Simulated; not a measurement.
# YP, PBE: a self-consistent calculation at fixed positions

Program: an electronic-structure code (development build), plane waves with its own PAW datasets. The cell is a known structure type with other elements put in, at an estimated volume. It was generated, and needn't be a real material.

## Input

Lengths are in Å, energies in eV and positions fractional. Keys for the starting density, mixing and convergence are left out.

```yaml
crystal:
  lattice:
    - [0.0, 2.856968, 2.856968]
    - [2.856968, 0.0, 2.856968]
    - [2.856968, 2.856968, 0.0]
  atoms:
    - { symbol: "Y", position: [0.0, 0.0, 0.0] }
    - { symbol: P, position: [0.5, 0.5, 0.5] }
kpoints:
  mp_grid: { grid: [6, 6, 6], shift: [0.0, 0.0, 0.0] }
magnetization:
  spin_polarized: false
scf:
  occupations: { method: fermi_dirac }
  lower_state_search: "off"
hamiltonian:
  pseudopotentials: { kind: paw }
  xc: pbe
basis:
  ecutwfc: 420
```

## Result

- Free energy: -4607.6789 eV per cell, -2303.8395 eV per atom (its zero depends on the PAW datasets)
- Energy extrapolated to zero smearing: -4607.6747 eV per cell
- Valence electrons: 16
- k-points at the start of the run: 16
- Spin: not polarised

Electrons near each atom are the smooth valence density's integral over a sphere (radii in Å: Y 1.40, P 1.39). The spheres may overlap, only waves up to 11 Å⁻¹ are summed, and the values aren't ionic charges.

| Atom | Electrons |
|---|---|
| Y 1 | 8.84 |
| P 2 | 4.60 |

Long-wave Fourier components of the smooth valence density, as the integral over the cell of the density times exp(-iG·r), in electrons:

| h k l | d, Å | Re | Im |
|---|---|---|---|
| 0 1 0 | 3.299 | 3.55 | 0.00 |
| 1 0 0 | 3.299 | 3.55 | 0.00 |
| 1 1 1 | 3.299 | 3.55 | 0.00 |
| 0 0 1 | 3.299 | 3.55 | 0.00 |
| 0 1 1 | 2.857 | 6.57 | 0.00 |
| 1 0 1 | 2.857 | 6.57 | 0.00 |
| 1 1 0 | 2.857 | 6.57 | 0.00 |
| 1 1 2 | 2.020 | 3.21 | 0.00 |
| 1 -1 0 | 2.020 | 3.21 | 0.00 |
| 0 1 -1 | 2.020 | 3.21 | 0.00 |
| 1 0 -1 | 2.020 | 3.21 | 0.00 |
| 1 2 1 | 2.020 | 3.21 | 0.00 |
| 2 1 1 | 2.020 | 3.21 | 0.00 |
| 0 1 2 | 1.723 | 2.09 | 0.00 |

This state isn't known to be the ground state.
